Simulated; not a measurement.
# RbCd4P3, a composed functional: a self-consistent calculation at fixed positions

Program: an electronic-structure code (development build), plane waves with its own PAW datasets. The cell is a known structure type with other elements put in, at an estimated volume, with no exact symmetry. It was generated, and needn't be a real material.

## Input

Lengths are in Å, energies in eV and positions fractional. Keys for the starting density, mixing and convergence are left out.

```yaml
crystal:
  lattice:
    - [4.3837675, -0.00210241, 0.00859263]
    - [-0.00210241, 4.3681665, -0.00084037]
    - [0.02131351, -0.0020855, 10.83067196]
  atoms:
    - { symbol: Rb, position: [0.998076, 0.948097, 0.513887] }
    - { symbol: Cd, position: [0.050846, 0.603082, 0.152027] }
    - { symbol: Cd, position: [0.511147, 0.001939, 0.159186] }
    - { symbol: Cd, position: [0.9962, 0.456088, 0.845794] }
    - { symbol: Cd, position: [0.517195, 0.966929, 0.843833] }
    - { symbol: P, position: [0.432804, 0.506513, 0.325486] }
    - { symbol: P, position: [0.505226, 0.540623, 0.71987] }
    - { symbol: P, position: [0.027972, 0.037498, 0.00307] }
kpoints:
  mp_grid: { grid: [4, 4, 2], shift: [0.0, 0.5, 0.5] }
magnetization:
  spin_polarized: false
scf:
  occupations: { method: fermi_dirac }
  lower_state_search: "off"
hamiltonian:
  pseudopotentials: { kind: paw }
  xc: { exchange: { rpbe: 0.61, pbe: 0.39 }, correlation: lyp }
basis:
  ecutwfc: 420
```

## Result

- Free energy: -38571.7146 eV per cell, -4821.4643 eV per atom (its zero depends on the PAW datasets)
- Energy extrapolated to zero smearing: -38571.7091 eV per cell
- Valence electrons: 104
- k-points at the start of the run: 16
- Spin: not polarised

Electrons near each atom are the smooth valence density's integral over a sphere (radii in Å: Rb 1.40, Cd 1.40, P 1.39). The spheres may overlap, only waves up to 11 Å⁻¹ are summed, and the values aren't ionic charges.

| Atom | Electrons |
|---|---|
| Rb 1 | 7.44 |
| Cd 2 | 18.84 |
| Cd 3 | 18.75 |
| Cd 4 | 18.85 |
| Cd 5 | 18.90 |
| P 6 | 4.27 |
| P 7 | 4.59 |
| P 8 | 4.61 |

Long-wave Fourier components of the smooth valence density, as its integral over the cell times exp(-iG·r), in electrons:

| h k l | d, Å | Re | Im |
|---|---|---|---|
| 0 0 1 | 10.831 | 36.5 | 0.96 |
| 0 0 2 | 5.415 | -21.3 | 0.51 |
| 1 0 0 | 4.384 | 2.16 | -3.53 |
| 0 1 0 | 4.368 | 5.89 | 10.7 |
| 1 0 1 | 4.069 | -6.57 | -0.28 |
| 1 0 -1 | 4.058 | 5.55 | -2.04 |
| 0 1 -1 | 4.052 | -6.90 | 4.55 |
| 0 1 1 | 4.051 | 8.38 | -0.43 |
| 0 0 3 | 3.610 | -56.9 | -0.31 |
| 1 0 2 | 3.414 | 7.91 | -0.86 |
| 1 0 -2 | 3.401 | 16.6 | 1.85 |
| 0 1 -2 | 3.401 | -1.75 | 1.92 |
| 0 1 2 | 3.399 | 17.0 | -6.29 |
| 1 -1 0 | 3.096 | -43.4 | 4.15 |

This state isn't known to be the ground state.
